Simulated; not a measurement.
# Cu2O6H4C2, PBE: a self-consistent calculation at fixed positions

Program: an electronic-structure code (development build), plane waves with its own PAW datasets. The cell is a crystal's, with a point defect. It was generated, and needn't be a real material.

## Input

Lengths are in Å, energies in eV and positions fractional. Keys for the starting density, mixing and convergence are left out.

```yaml
crystal:
  lattice:
    - [3.248287, 0.154649, -0.005857]
    - [0.281947, 6.194915, 0.234643]
    - [-1.491006, 0.209862, 6.930279]
  atoms:
    - { symbol: Cu, position: [0.512411, 0.503494, 0.506928], spin: 0.0 }
    - { symbol: Cu, position: [0.500173, 0.998225, 0.501671], spin: -4.0 }
    - { symbol: O, position: [0.092935, 0.744908, 0.443044] }
    - { symbol: O, position: [0.896299, 0.252641, 0.558856] }
    - { symbol: O, position: [0.407275, 0.443112, 0.230629] }
    - { symbol: O, position: [0.559963, 0.941566, 0.767318] }
    - { symbol: O, position: [0.580272, 0.556267, 0.771839] }
    - { symbol: O, position: [0.427519, 0.056577, 0.232983] }
    - { symbol: H, position: [0.413556, 0.25378, 0.152986] }
    - { symbol: C, position: [0.590389, 0.749908, 0.849626] }
    - { symbol: H, position: [0.385502, 0.253337, 0.999769] }
    - { symbol: C, position: [0.605804, 0.750144, 0.00014] }
    - { symbol: H, position: [0.056101, 0.74732, 0.320456] }
    - { symbol: H, position: [0.951683, 0.250224, 0.68754] }
kpoints:
  mp_grid: { grid: [6, 3, 3], shift: [0.5, 0.0, 0.0] }
magnetization:
  spin_polarized: true
scf:
  occupations: { method: fermi_dirac, width: 0.0391 }
hamiltonian:
  pseudopotentials: { kind: paw }
  xc: pbe
total_charge: 2
basis:
  ecutwfc: 420
```

## Result

- Free energy: -17205.0678 eV per cell, -1228.9334 eV per atom (its zero depends on the PAW datasets)
- Valence electrons: 84
- Spin: collinear
- Total spin moment of the cell: about -3.4 μB

Electrons near each atom are the smooth valence density's integral over a sphere (radii in Å: Cu 1.40, O 0.95, H 0.66, C 1.06). The spheres may overlap, only waves up to 11 Å⁻¹ are summed, and the values aren't ionic charges. The spin moments are the program's own, from other spheres that don't overlap.

| Atom | Electrons | Spin moment, μB |
|---|---|---|
| Cu 1 | 19.04 | -0.08 |
| Cu 2 | 18.66 | -0.28 |
| O 3 | 5.83 | -0.01 |
| O 4 | 5.80 | -0.02 |
| O 5 | 5.26 | -0.60 |
| O 6 | 5.83 | -0.10 |
| O 7 | 5.71 | -0.07 |
| O 8 | 5.30 | -0.52 |
| H 9 | 0.70 | 0.01 |
| C 10 | 6.11 | -0.02 |
| H 11 | 0.41 | -0.10 |
| C 12 | 4.28 | -0.14 |
| H 13 | 1.40 | 0.00 |
| H 14 | 1.27 | 0.00 |

Long-wave Fourier components of the smooth valence density, as its integral over the cell times exp(-iG·r), in electrons:

| h k l | d, Å | Re | Im |
|---|---|---|---|
| 0 0 1 | 6.912 | -37.2 | 3.07 |
| 0 1 0 | 6.160 | -0.34 | 5.78 |
| 0 1 1 | 4.789 | -5.27 | 2.67 |
| 0 1 -1 | 4.429 | 5.11 | 3.63 |
| 0 0 2 | 3.456 | 20.6 | 0.19 |
| 1 0 0 | 3.161 | -41.1 | 2.93 |
| 1 0 -1 | 3.144 | 27.9 | 2.70 |
| 0 1 2 | 3.120 | -11.0 | 2.65 |
| 0 2 0 | 3.080 | 26.7 | -0.34 |
| 1 1 0 | 2.943 | -1.13 | -4.30 |
| 0 1 -2 | 2.918 | 10.2 | 1.00 |
| 0 2 1 | 2.899 | -22.5 | 0.04 |
| 1 1 -1 | 2.885 | -18.3 | -1.01 |
| 0 2 -1 | 2.735 | -21.5 | 0.77 |

This state isn't known to be the ground state.
